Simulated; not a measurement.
# Sb2P2O10, r2SCAN: a self-consistent calculation at fixed positions

Program: an electronic-structure code (development build), plane waves with its own PAW datasets. The cell is a slab in vacuum. It was generated, and needn't be a real material.

## Input

Lengths are in Å, energies in eV and positions fractional. Keys for the starting density, mixing and convergence are left out.

```yaml
crystal:
  lattice:
    - [5.438254, 0.0, 0.0]
    - [-1.770124, 7.020782, 0.0]
    - [0.0, 0.0, 13.838773]
  atoms:
    - { symbol: Sb, position: [0.142059, 0.129554, 0.174337] }
    - { symbol: Sb, position: [0.155326, 0.65283, 0.175483] }
    - { symbol: P, position: [0.707869, 0.802067, 0.063785] }
    - { symbol: P, position: [0.576877, 0.481504, 0.28999] }
    - { symbol: O, position: [0.35568, 0.599253, 0.289166] }
    - { symbol: O, position: [0.495517, 0.30179, 0.219146] }
    - { symbol: O, position: [0.921924, 0.681406, 0.064328] }
    - { symbol: O, position: [0.786632, 0.972513, 0.126241] }
    - { symbol: O, position: [0.434228, 0.661659, 0.086266] }
    - { symbol: O, position: [0.992314, 0.151292, 0.307312] }
    - { symbol: O, position: [0.842068, 0.60925, 0.266022] }
    - { symbol: O, position: [0.297626, 0.125902, 0.044101] }
    - { symbol: O, position: [0.238197, 0.914906, 0.210598] }
    - { symbol: O, position: [0.023695, 0.355498, 0.144313] }
kpoints:
  mp_grid: { grid: [4, 3, 1], shift: [0.0, 0.0, 0.0] }
magnetization:
  spin_polarized: false
scf:
  occupations: { method: gaussian, width: 0.263 }
  lower_state_search: "off"
hamiltonian:
  pseudopotentials: { kind: paw }
  xc: r2scan
basis:
  ecutwfc: 500
```

## Result

- Free energy: -20190.1947 eV per cell, -1442.1568 eV per atom (its zero depends on the PAW datasets)
- Energy extrapolated to zero smearing: -20190.0188 eV per cell
- Valence electrons: 100
- k-points at the start of the run: 7
- Spin: not polarised

Electrons near each atom are the smooth valence density's integral over a sphere (radii in Å: Sb 1.40, P 1.39, O 0.95). The spheres may overlap, only waves up to 11 Å⁻¹ are summed, and the values aren't ionic charges.

| Atom | Electrons |
|---|---|
| Sb 1 | 13.88 |
| Sb 2 | 13.64 |
| P 3 | 7.69 |
| P 4 | 7.28 |
| O 5 | 5.82 |
| O 6 | 5.79 |
| O 7 | 5.82 |
| O 8 | 5.94 |
| O 9 | 5.87 |
| O 10 | 5.41 |
| O 11 | 5.88 |
| O 12 | 5.45 |
| O 13 | 5.88 |
| O 14 | 5.65 |

Long-wave Fourier components of the smooth valence density, as the integral over the cell of the density times exp(-iG·r), in electrons:

| h k l | d, Å | Re | Im |
|---|---|---|---|
| 0 0 1 | 13.839 | 38.8 | -76.7 |
| 0 1 0 | 7.021 | -2.85 | 6.32 |
| 0 0 2 | 6.919 | -31.1 | -42.5 |
| 0 1 1 | 6.261 | 7.13 | 11.1 |
| 0 1 -1 | 6.261 | 2.23 | 1.98 |
| 1 0 0 | 5.273 | 15.4 | -20.1 |
| 0 1 2 | 4.928 | 12.1 | -1.27 |
| 0 1 -2 | 4.928 | 1.32 | 9.82 |
| 1 0 1 | 4.928 | -10.6 | -21.5 |
| 1 0 -1 | 4.928 | 23.8 | 4.89 |
| 1 -1 0 | 4.820 | 11.0 | -1.25 |
| 0 0 3 | 4.613 | -19.2 | 2.69 |
| 1 -1 1 | 4.552 | 3.01 | -8.36 |
| 1 -1 -1 | 4.552 | 3.91 | 4.89 |

This state isn't known to be the ground state.
